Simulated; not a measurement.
# Yb4In2Sb4, r2SCAN: a self-consistent calculation at fixed positions

Program: an electronic-structure code (development build), plane waves with its own PAW datasets. The cell is a known structure type with other elements put in, then strained and with its atoms displaced. It was generated, and needn't be a real material.

## Input

Lengths are in Å, energies in eV and positions fractional. Keys for the starting density, mixing and convergence are left out.

```yaml
crystal:
  lattice:
    - [7.513781, -0.031295, -0.057161]
    - [-0.031295, 7.759741, -0.009239]
    - [-0.034166, -0.005522, 4.612254]
  atoms:
    - { symbol: Yb, position: [0.169507, 0.681443, 0.472971] }
    - { symbol: Yb, position: [0.336435, 0.181317, 0.496478] }
    - { symbol: Yb, position: [0.814232, 0.316396, 0.514375] }
    - { symbol: Yb, position: [0.680904, 0.81128, 0.507394] }
    - { symbol: In, position: [0.005252, 0.004678, 0.003932] }
    - { symbol: In, position: [0.505441, 0.497669, 0.008931] }
    - { symbol: Sb, position: [0.379607, 0.88777, 0.012425] }
    - { symbol: Sb, position: [0.138537, 0.376439, 0.993584] }
    - { symbol: Sb, position: [0.62759, 0.128862, 0.003462] }
    - { symbol: Sb, position: [0.873899, 0.61544, 0.99075] }
kpoints:
  mp_grid: { grid: [3, 3, 4], shift: [0.5, 0.0, 0.0] }
magnetization:
  spin_polarized: false
scf:
  occupations: { method: fermi_dirac }
  lower_state_search: standard
hamiltonian:
  pseudopotentials: { kind: paw }
  xc: r2scan
basis:
  ecutwfc: 500
```

## Result

- Free energy: -92450.1400 eV per cell, -9245.0140 eV per atom (its zero depends on the PAW datasets)
- Energy extrapolated to zero smearing: -92449.9903 eV per cell
- Valence electrons: 182
- k-points at the start of the run: 19
- Spin: not polarised

Electrons near each atom are the smooth valence density's integral over a sphere (radii in Å: Yb 1.40, In 1.40, Sb 1.40). The spheres may overlap, only waves up to 11 Å⁻¹ are summed, and the values aren't ionic charges.

| Atom | Electrons |
|---|---|
| Yb 1 | 22.02 |
| Yb 2 | 22.04 |
| Yb 3 | 22.04 |
| Yb 4 | 22.02 |
| In 5 | 11.46 |
| In 6 | 11.49 |
| Sb 7 | 13.32 |
| Sb 8 | 13.29 |
| Sb 9 | 13.35 |
| Sb 10 | 13.31 |

Long-wave Fourier components of the smooth valence density, as its integral over the cell times exp(-iG·r), in electrons:

| h k l | d, Å | Re | Im |
|---|---|---|---|
| 0 1 0 | 7.760 | -0.80 | -1.79 |
| 1 0 0 | 7.513 | -2.37 | 1.87 |
| 1 -1 0 | 5.420 | -18.8 | -5.22 |
| 1 1 0 | 5.375 | -19.1 | 2.36 |
| 0 0 1 | 4.612 | -12.6 | -1.92 |
| 0 1 -1 | 3.969 | -3.24 | -1.19 |
| 0 1 1 | 3.960 | 3.83 | -2.19 |
| 1 0 -1 | 3.957 | 6.54 | -2.93 |
| 1 0 1 | 3.904 | -5.52 | -1.40 |
| 0 2 0 | 3.880 | -29.2 | -1.85 |
| 2 0 0 | 3.756 | -26.6 | -1.13 |
| 1 -1 -1 | 3.528 | 11.5 | 0.22 |
| 1 1 -1 | 3.522 | 6.31 | 0.09 |
| 1 -1 1 | 3.497 | 9.39 | 4.34 |

This state isn't known to be the ground state.
